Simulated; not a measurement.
# In4Ag2, a composed functional: a self-consistent calculation at fixed positions

Program: an electronic-structure code (development build), plane waves with its own PAW datasets. The cell is strained, with displaced atoms. It was generated, and needn't be a real material.

## Input

Lengths are in Å, energies in eV and positions fractional. Keys for the starting density, mixing and convergence are left out.

```yaml
crystal:
  lattice:
    - [-3.463207, 3.399192, 2.798509]
    - [3.481859, -3.425498, 2.853554]
    - [3.453978, 3.416268, -2.830718]
  atoms:
    - { symbol: In, position: [0.604936, 0.100966, 0.823091] }
    - { symbol: In, position: [0.139411, 0.301752, 0.450335] }
    - { symbol: In, position: [0.346471, 0.8387, 0.160432] }
    - { symbol: In, position: [0.831865, 0.668362, 0.564752] }
    - { symbol: Ag, position: [0.212305, 0.221826, 0.976518] }
    - { symbol: Ag, position: [0.712514, 0.756171, 0.98513] }
kpoints:
  mp_grid: { grid: [4, 4, 4], shift: [0.5, 0.5, 0.5] }
magnetization:
  spin_polarized: false
scf:
  occupations: { method: fermi_dirac, width: 0.0392 }
  lower_state_search: "off"
hamiltonian:
  pseudopotentials: { kind: paw }
  xc: { exchange: r2scan, correlation: pbesol }
basis:
  ecutwfc: 500
```

## Result

- Free energy: -37707.3678 eV per cell, -6284.5613 eV per atom (its zero depends on the PAW datasets)
- Energy extrapolated to zero smearing: -37707.3621 eV per cell
- Valence electrons: 90
- k-points at the start of the run: 32
- Spin: not polarised

Electrons near each atom are the smooth valence density's integral over a sphere (radii in Å: In 1.40, Ag 1.40). The spheres may overlap, only waves up to 11 Å⁻¹ are summed, and the values aren't ionic charges.

| Atom | Electrons |
|---|---|
| In 1 | 11.47 |
| In 2 | 11.43 |
| In 3 | 11.44 |
| In 4 | 11.47 |
| Ag 5 | 18.24 |
| Ag 6 | 18.32 |

Long-wave Fourier components of the smooth valence density, as its integral over the cell times exp(-iG·r), in electrons:

| h k l | d, Å | Re | Im |
|---|---|---|---|
| 1 -1 0 | 4.868 | 21.6 | 6.03 |
| 0 0 1 | 4.855 | 22.7 | 5.29 |
| 0 1 0 | 4.396 | 8.48 | 1.98 |
| 0 1 -1 | 4.371 | 10.1 | 0.97 |
| 1 0 -1 | 4.367 | 0.25 | -0.16 |
| 1 0 0 | 4.331 | -2.20 | -1.04 |
| 1 -1 -1 | 3.468 | 5.78 | 1.45 |
| 1 -1 1 | 3.408 | 15.2 | 7.84 |
| 1 1 -1 | 2.826 | 2.35 | 2.50 |
| 1 -2 0 | 2.726 | -17.6 | 3.93 |
| 0 1 1 | 2.711 | 16.9 | 3.84 |
| 1 0 -2 | 2.708 | 10.6 | 0.36 |
| 1 -2 1 | 2.705 | 21.8 | -1.73 |
| 2 -1 -1 | 2.703 | -19.8 | -2.86 |

This state isn't known to be the ground state.
